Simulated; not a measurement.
# CAu, HSE06: a self-consistent calculation at fixed positions

Program: an electronic-structure code (development build), plane waves with its own PAW datasets. The cell is a known structure type with other elements put in, at an estimated volume. It was generated, and needn't be a real material.

## Input

Lengths are in Å, energies in eV and positions fractional. Keys for the starting density, mixing and convergence are left out.

```yaml
crystal:
  lattice:
    - [2.901573, 0.0, 0.0]
    - [0.0, 2.901573, 0.0]
    - [0.0, 0.0, 2.901573]
  atoms:
    - { symbol: C, position: [0.5, 0.5, 0.5] }
    - { symbol: Au, position: [0.0, 0.0, 0.0] }
kpoints:
  mp_grid: { grid: [4, 4, 4], shift: [0, 0, 0] }
magnetization:
  spin_polarized: false
scf:
  occupations: { method: fermi_dirac }
hamiltonian:
  pseudopotentials: { kind: paw }
  xc: hse06
basis:
  ecutwfc: 420
```

## Result

The hybrid ran on the mesh above. Its free energy and density were then corrected to a 6×6×6 mesh, by adding the change that a PBE run showed between the two meshes.

- Free energy: -13397.8399 eV per cell, -6698.9199 eV per atom (its zero depends on the PAW datasets)
- Valence electrons: 23
- k-points at the start of the run: 10
- Spin: not polarised

Electrons near each atom are the smooth valence density's integral over a sphere (radii in Å: C 1.06, Au 1.40). The spheres may overlap, only waves up to 11 Å⁻¹ are summed, and the values aren't ionic charges.

| Atom | Electrons |
|---|---|
| C 1 | 3.26 |
| Au 2 | 17.90 |

Long-wave Fourier components of the smooth valence density, as its integral over the cell times exp(-iG·r), in electrons:

| h k l | d, Å | Re | Im |
|---|---|---|---|
| 0 0 1 | 2.902 | 9.23 | 0.00 |
| 0 1 0 | 2.902 | 9.23 | 0.00 |
| 1 0 0 | 2.902 | 9.23 | 0.00 |
| 0 1 1 | 2.052 | 8.50 | 0.00 |
| 0 1 -1 | 2.052 | 8.50 | 0.00 |
| 1 0 1 | 2.052 | 8.50 | 0.00 |
| 1 0 -1 | 2.052 | 8.50 | 0.00 |
| 1 1 0 | 2.052 | 8.50 | 0.00 |
| 1 -1 0 | 2.052 | 8.50 | 0.00 |
| 1 1 1 | 1.675 | 4.40 | 0.00 |
| 1 1 -1 | 1.675 | 4.40 | 0.00 |
| 1 -1 1 | 1.675 | 4.40 | 0.00 |
| 1 -1 -1 | 1.675 | 4.40 | 0.00 |
| 0 0 2 | 1.451 | 3.77 | 0.00 |

This state isn't known to be the ground state.
